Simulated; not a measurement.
# Zn2W2O8, a composed functional: a self-consistent calculation at fixed positions

Program: an electronic-structure code (development build), plane waves with its own PAW datasets. The cell is strained, with displaced atoms. It was generated, and needn't be a real material.

## Input

Lengths are in Å, energies in eV and positions fractional. Keys for the starting density, mixing and convergence are left out.

```yaml
crystal:
  lattice:
    - [4.82434607, 0.03186781, 0.01337123]
    - [0.03884349, 5.9082455, -0.00886207]
    - [-0.04187421, -0.00800188, 5.10351621]
  atoms:
    - { symbol: Zn, position: [0.50753581, 0.69211613, 0.24797773] }
    - { symbol: Zn, position: [0.49881184, 0.31350341, 0.75307502] }
    - { symbol: W, position: [0.01173737, 0.1836101, 0.25006641] }
    - { symbol: W, position: [0.99996885, 0.82176065, 0.73093799] }
    - { symbol: O, position: [0.24081269, 0.35770975, 0.38863671] }
    - { symbol: O, position: [0.75988225, 0.36825652, 0.10203538] }
    - { symbol: O, position: [0.75530317, 0.64740873, 0.61104903] }
    - { symbol: O, position: [0.23343079, 0.63630914, 0.88384094] }
    - { symbol: O, position: [0.21053389, 0.89727704, 0.48982784] }
    - { symbol: O, position: [0.80865527, 0.90235106, 0.01862381] }
    - { symbol: O, position: [0.79540699, 0.09966834, 0.51697218] }
    - { symbol: O, position: [0.20068706, 0.10561531, 0.99508334] }
kpoints:
  mp_grid: { grid: [4, 3, 4], shift: [0.0, 0.0, 0.5] }
magnetization:
  spin_polarized: false
scf:
  occupations: { method: fermi_dirac }
  lower_state_search: "off"
hamiltonian:
  pseudopotentials: { kind: paw }
  xc:
    exchange: { pbe: { weight: 1.0, kappa: 0.681, mu: 0.1706 } }
    correlation: { pbe: { weight: 1.0, beta: 0.0779 } }
basis:
  ecutwfc: 420
```

## Result

- Free energy: -31694.8491 eV per cell, -2641.2374 eV per atom (its zero depends on the PAW datasets)
- Energy extrapolated to zero smearing: -31694.8491 eV per cell
- Valence electrons: 100
- k-points at the start of the run: 24
- Spin: not polarised

Electrons near each atom are the smooth valence density's integral over a sphere (radii in Å: Zn 1.40, W 1.40, O 0.95). The spheres may overlap, only waves up to 11 Å⁻¹ are summed, and the values aren't ionic charges.

| Atom | Electrons |
|---|---|
| Zn 1 | 10.81 |
| Zn 2 | 10.82 |
| W 3 | 14.94 |
| W 4 | 14.97 |
| O 5 | 5.87 |
| O 6 | 5.74 |
| O 7 | 5.85 |
| O 8 | 5.78 |
| O 9 | 5.97 |
| O 10 | 5.81 |
| O 11 | 5.83 |
| O 12 | 5.97 |

Long-wave Fourier components of the smooth valence density, as its integral over the cell times exp(-iG·r), in electrons:

| h k l | d, Å | Re | Im |
|---|---|---|---|
| 0 1 0 | 5.908 | 5.33 | 0.06 |
| 0 0 1 | 5.104 | -0.78 | 0.05 |
| 1 0 0 | 4.824 | 8.39 | -0.38 |
| 0 1 -1 | 3.868 | 6.92 | -1.19 |
| 0 1 1 | 3.856 | -9.05 | -1.83 |
| 1 1 0 | 3.761 | 16.7 | -0.38 |
| 1 -1 0 | 3.713 | 19.4 | -0.13 |
| 1 0 -1 | 3.515 | 0.03 | 0.28 |
| 1 0 1 | 3.496 | -0.67 | 0.17 |
| 1 1 -1 | 3.037 | 30.0 | -2.42 |
| 1 1 1 | 3.019 | -29.1 | 1.03 |
| 1 -1 -1 | 3.006 | -28.3 | 1.08 |
| 1 -1 1 | 2.999 | 27.6 | -0.89 |
| 0 2 0 | 2.954 | -19.2 | 0.76 |

This state isn't known to be the ground state.
